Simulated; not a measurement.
# Ag2S4Fe2, r2SCAN +U: a self-consistent calculation at fixed positions

Program: an electronic-structure code (development build), plane waves with its own PAW datasets. The cell matches entry 1509337 of the Crystallography Open Database, at 0.994 times its volume per atom.

## Input

Lengths are in Å, energies in eV and positions fractional. Keys for the starting density, mixing and convergence are left out.

```yaml
crystal:
  lattice:
    - [-2.823898, 2.823898, 5.13889565]
    - [2.823898, -2.823898, 5.13889565]
    - [2.823898, 2.823898, -5.13889565]
  atoms:
    - { symbol: Ag, position: [0.0, 0.0, 0.0] }
    - { symbol: Ag, position: [0.75, 0.25, 0.5] }
    - { symbol: S, position: [0.375, 0.415, 0.54] }
    - { symbol: S, position: [0.585, 0.125, 0.96] }
    - { symbol: S, position: [0.875, 0.835, 0.46] }
    - { symbol: S, position: [0.165, 0.625, 0.04] }
    - { symbol: Fe, position: [0.5, 0.5, 0.0] }
    - { symbol: Fe, position: [0.25, 0.75, 0.5] }
kpoints:
  mp_grid: { grid: [4, 4, 5], shift: [0.5, 0.5, 0.5] }
magnetization:
  spin_polarized: true
scf:
  occupations: { method: cold, width: 0.2771 }
hamiltonian:
  pseudopotentials: { kind: paw }
  xc: r2scan
  hubbard:
    projectors: all-electron-ortho-atomic
    sites: [{ species: Fe, l: d, u_eff: 2.06 }]
basis:
  ecutwfc: 500
```

## Result

- Free energy: -27804.3957 eV per cell, -3475.5495 eV per atom (its zero depends on the PAW datasets)
- Energy extrapolated to zero smearing: -27804.3957 eV per cell
- Valence electrons: 94
- k-points at the start of the run: 40 (the crystal's symmetry wasn't imposed)
- Spin: collinear
- Total spin moment of the cell: about 0.0 μB

Electrons near each atom are the smooth valence density's integral over a sphere (radii in Å: Ag 1.40, S 1.32, Fe 1.40). The spheres may overlap, only waves up to 11 Å⁻¹ are summed, and the values aren't ionic charges. The spin moments are the program's own, from other spheres that don't overlap.

| Atom | Electrons | Spin moment, μB |
|---|---|---|
| Ag 1 | 18.08 | 0.00 |
| Ag 2 | 18.08 | 0.00 |
| S 3 | 5.52 | 0.00 |
| S 4 | 5.52 | 0.00 |
| S 5 | 5.52 | 0.00 |
| S 6 | 5.52 | 0.00 |
| Fe 7 | 15.59 | 3.56 |
| Fe 8 | 15.59 | -3.56 |

Long-wave Fourier components of the smooth valence density, as its integral over the cell times exp(-iG·r), in electrons:

| h k l | d, Å | Re | Im |
|---|---|---|---|
| 0 1 0 | 4.950 | 0.82 | -0.82 |
| 0 1 -1 | 4.950 | 0.82 | 0.82 |
| 1 0 0 | 4.950 | 0.82 | 0.82 |
| 1 0 -1 | 4.950 | 0.82 | -0.82 |
| 0 2 -1 | 3.153 | 49.2 | -11.1 |
| 1 1 0 | 3.153 | 49.2 | 11.1 |
| 1 1 -2 | 3.153 | 49.2 | 11.1 |
| 2 0 -1 | 3.153 | 49.2 | -11.1 |
| 1 2 -2 | 2.929 | 2.27 | -2.27 |
| 1 2 -1 | 2.929 | 2.27 | 2.27 |
| 2 1 -2 | 2.929 | 2.27 | 2.27 |
| 2 1 -1 | 2.929 | 2.27 | -2.27 |
| 1 -1 1 | 2.824 | 37.1 | 0.00 |
| 1 -1 -1 | 2.824 | 37.1 | 0.00 |

This state isn't known to be the ground state.
